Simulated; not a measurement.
# AuNiS2Bi, PBE: a self-consistent calculation at fixed positions

Program: an electronic-structure code (development build), plane waves with its own PAW datasets. The cell is a crystal's, with a point defect. It was generated, and needn't be a real material.

## Input

Lengths are in Å, energies in eV and positions fractional. Keys for the starting density, mixing and convergence are left out.

```yaml
crystal:
  lattice:
    - [-0.029016, 3.855846, -0.001795]
    - [3.877931, -0.029016, 0.025098]
    - [1.882198, 1.916437, -6.912776]
  atoms:
    - { symbol: Au, position: [0.783255, 0.259156, 0.497749] }
    - { symbol: Ni, position: [0.220497, 0.703417, 0.484313] }
    - { symbol: S, position: [0.359775, 0.387964, 0.30879] }
    - { symbol: S, position: [0.690303, 0.654973, 0.700601] }
    - { symbol: Bi, position: [0.998403, 0.036993, 0.998034] }
kpoints:
  mp_grid: { grid: [5, 5, 3], shift: [0.0, 0.0, 0.5] }
magnetization:
  spin_polarized: false
scf:
  occupations: { method: fermi_dirac }
  lower_state_search: "off"
hamiltonian:
  pseudopotentials: { kind: paw }
  xc: pbe
basis:
  ecutwfc: 420
```

## Result

- Free energy: -33187.4841 eV per cell, -6637.4968 eV per atom (its zero depends on the PAW datasets)
- Energy extrapolated to zero smearing: -33187.4184 eV per cell
- Valence electrons: 64
- k-points at the start of the run: 38
- Spin: not polarised

Electrons near each atom are the smooth valence density's integral over a sphere (radii in Å: Au 1.40, Ni 1.38, S 1.32, Bi 1.40). The spheres may overlap, only waves up to 11 Å⁻¹ are summed, and the values aren't ionic charges.

| Atom | Electrons |
|---|---|
| Au 1 | 18.26 |
| Ni 2 | 18.17 |
| S 3 | 5.74 |
| S 4 | 5.43 |
| Bi 5 | 12.54 |

Long-wave Fourier components of the smooth valence density, as its integral over the cell times exp(-iG·r), in electrons:

| h k l | d, Å | Re | Im |
|---|---|---|---|
| 0 0 1 | 6.924 | -24.4 | -1.65 |
| 0 1 0 | 3.746 | -0.50 | -0.99 |
| 0 1 1 | 3.722 | 12.3 | -1.61 |
| 1 0 1 | 3.715 | -1.77 | 1.90 |
| 1 0 0 | 3.713 | 11.6 | -0.58 |
| 0 0 2 | 3.462 | 31.2 | 3.74 |
| 0 1 -1 | 2.987 | 15.7 | -4.09 |
| 1 0 2 | 2.960 | 19.4 | -1.91 |
| 1 0 -1 | 2.958 | 8.81 | 1.56 |
| 0 1 2 | 2.951 | 5.57 | -2.15 |
| 1 -1 0 | 2.755 | -12.4 | 4.66 |
| 1 1 1 | 2.714 | -10.2 | -7.26 |
| 1 -1 1 | 2.568 | 28.2 | 0.15 |
| 1 -1 -1 | 2.551 | 26.4 | -2.76 |

This state isn't known to be the ground state.
